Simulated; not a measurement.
# Mn2N6C6Na2, PBE: a self-consistent calculation at fixed positions

Program: an electronic-structure code (development build), plane waves with its own PAW datasets. The cell is strained, with displaced atoms. It was generated, and needn't be a real material.

## Input

Lengths are in Å, energies in eV and positions fractional. Keys for the starting density, mixing and convergence are left out.

```yaml
crystal:
  lattice:
    - [6.807838, 0.024338, -0.067952]
    - [-3.382841, 5.758003, 0.033422]
    - [-3.462821, 1.910601, 6.639747]
  atoms:
    - { symbol: Mn, position: [0.996239, 0.992498, 0.011103] }
    - { symbol: Mn, position: [0.493729, 0.508027, 0.498678] }
    - { symbol: "N", position: [0.444892, 0.279758, 0.304657] }
    - { symbol: "N", position: [0.738302, 0.853861, 0.311623] }
    - { symbol: "N", position: [0.131146, 0.544171, 0.316155] }
    - { symbol: "N", position: [0.560552, 0.731163, 0.679861] }
    - { symbol: "N", position: [0.273331, 0.159859, 0.687875] }
    - { symbol: "N", position: [0.862236, 0.433258, 0.69521] }
    - { symbol: C, position: [0.291201, 0.176361, 0.185542] }
    - { symbol: C, position: [0.816008, 0.925579, 0.174256] }
    - { symbol: C, position: [0.069238, 0.69901, 0.180062] }
    - { symbol: C, position: [0.7147, 0.811466, 0.8274] }
    - { symbol: C, position: [0.173376, 0.051914, 0.831339] }
    - { symbol: C, position: [0.922959, 0.286674, 0.827178] }
    - { symbol: Na, position: [0.203427, 0.816779, 0.583379] }
    - { symbol: Na, position: [0.809169, 0.185948, 0.429665] }
kpoints:
  mp_grid: { grid: [3, 3, 3], shift: [0.5, 0.5, 0.0] }
magnetization:
  spin_polarized: false
scf:
  occupations: { method: fermi_dirac }
  lower_state_search: "off"
hamiltonian:
  pseudopotentials: { kind: paw }
  xc: pbe
basis:
  ecutwfc: 420
```

## Result

- Free energy: -14576.2646 eV per cell, -911.0165 eV per atom (its zero depends on the PAW datasets)
- Energy extrapolated to zero smearing: -14576.0748 eV per cell
- Valence electrons: 102
- k-points at the start of the run: 14
- Spin: not polarised

Electrons near each atom are the smooth valence density's integral over a sphere (radii in Å: Mn 1.40, N 1.02, C 1.06, Na 1.40). The spheres may overlap, only waves up to 11 Å⁻¹ are summed, and the values aren't ionic charges.

| Atom | Electrons |
|---|---|
| Mn 1 | 15.75 |
| Mn 2 | 13.84 |
| N 3 | 5.30 |
| N 4 | 5.25 |
| N 5 | 5.28 |
| N 6 | 5.14 |
| N 7 | 5.02 |
| N 8 | 5.38 |
| C 9 | 4.57 |
| C 10 | 4.49 |
| C 11 | 4.48 |
| C 12 | 4.25 |
| C 13 | 4.07 |
| C 14 | 4.68 |
| Na 15 | 8.20 |
| Na 16 | 8.22 |

Long-wave Fourier components of the smooth valence density, as its integral over the cell times exp(-iG·r), in electrons:

| h k l | d, Å | Re | Im |
|---|---|---|---|
| 0 0 1 | 6.605 | -15.3 | -0.81 |
| 1 -1 -1 | 5.632 | 8.96 | -0.63 |
| 1 0 0 | 5.612 | 9.30 | 0.20 |
| 0 1 0 | 5.540 | 8.94 | 0.88 |
| 1 0 -1 | 5.096 | 23.1 | 1.87 |
| 1 -1 0 | 4.997 | 23.0 | 1.34 |
| 0 1 1 | 4.986 | 22.3 | 0.00 |
| 1 -1 -2 | 3.811 | 24.9 | 3.28 |
| 0 1 -1 | 3.759 | 25.0 | 0.62 |
| 1 0 1 | 3.757 | 25.9 | 0.09 |
| 2 -1 -1 | 3.403 | 20.9 | 1.73 |
| 1 1 0 | 3.359 | 21.4 | 0.36 |
| 1 -2 -1 | 3.339 | 22.2 | 1.96 |
| 1 0 -2 | 3.313 | 13.5 | 0.76 |

This state isn't known to be the ground state.
